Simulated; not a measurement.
# MnNiF6, r2SCAN +U: a self-consistent calculation at fixed positions

Program: an electronic-structure code (development build), plane waves with its own PAW datasets. The cell is a known structure type with other elements put in, at an estimated volume. It was generated, and needn't be a real material.

## Input

Lengths are in Å, energies in eV and positions fractional. Keys for the starting density, mixing and convergence are left out.

```yaml
crystal:
  lattice:
    - [2.43310253, 4.21425443, 0.0]
    - [-2.43310253, 4.21425443, 0.0]
    - [0.0, -2.80949997, 4.35872793]
  atoms:
    - { symbol: Mn, position: [0.5, 0.5, 0.5] }
    - { symbol: Ni, position: [0.0, 0.0, 0.0] }
    - { symbol: F, position: [0.239, 0.619, 0.76] }
    - { symbol: F, position: [0.902, 0.239, 0.76] }
    - { symbol: F, position: [0.619, 0.902, 0.76] }
    - { symbol: F, position: [0.761, 0.381, 0.24] }
    - { symbol: F, position: [0.098, 0.761, 0.24] }
    - { symbol: F, position: [0.381, 0.098, 0.24] }
kpoints:
  mp_grid: { grid: [5, 5, 4], shift: [0.5, 0.5, 0.0] }
magnetization:
  spin_polarized: true
scf:
  occupations: { method: fermi_dirac }
hamiltonian:
  pseudopotentials: { kind: paw }
  xc: r2scan
  hubbard:
    projectors: all-electron-ortho-atomic
    sites:
      - { species: Mn, l: d, u_eff: 3.7 }
      - { species: Ni, l: d, u_eff: 4.48 }
basis:
  ecutwfc: 500
```

## Result

- Free energy: -14606.3305 eV per cell, -1825.7913 eV per atom (its zero depends on the PAW datasets)
- Energy extrapolated to zero smearing: -14606.3120 eV per cell
- Valence electrons: 75
- k-points at the start of the run: 51
- Spin: collinear
- Total spin moment of the cell: about 5.0 μB

Electrons near each atom are the smooth valence density's integral over a sphere (radii in Å: Mn 1.40, Ni 1.38, F 0.96). The spheres may overlap, only waves up to 11 Å⁻¹ are summed, and the values aren't ionic charges. The spin moments are the program's own, from other spheres that don't overlap.

| Atom | Electrons | Spin moment, μB |
|---|---|---|
| Mn 1 | 14.55 | 3.50 |
| Ni 2 | 18.96 | 1.36 |
| F 3 | 6.75 | -0.07 |
| F 4 | 6.75 | -0.07 |
| F 5 | 6.75 | -0.07 |
| F 6 | 6.75 | -0.07 |
| F 7 | 6.75 | -0.07 |
| F 8 | 6.75 | -0.07 |

Long-wave Fourier components of the smooth valence density, as its integral over the cell times exp(-iG·r), in electrons:

| h k l | d, Å | Re | Im |
|---|---|---|---|
| 0 0 1 | 4.359 | 5.64 | 0.00 |
| 1 0 0 | 4.011 | 5.15 | 0.00 |
| 0 1 0 | 4.011 | 5.15 | 0.00 |
| 1 1 -1 | 4.011 | 5.15 | 0.00 |
| 1 0 -1 | 3.542 | 28.2 | 0.00 |
| 1 1 0 | 3.542 | 28.2 | 0.00 |
| 0 1 -1 | 3.542 | 28.2 | 0.00 |
| 1 0 1 | 2.583 | 19.0 | 0.00 |
| 0 1 1 | 2.583 | 19.0 | 0.00 |
| 1 1 -2 | 2.583 | 19.0 | 0.00 |
| 1 -1 0 | 2.433 | 6.90 | 0.00 |
| 2 1 -1 | 2.433 | 6.90 | 0.00 |
| 1 2 -1 | 2.433 | 6.90 | 0.00 |
| 1 1 1 | 2.222 | 2.02 | 0.00 |

This state isn't known to be the ground state.
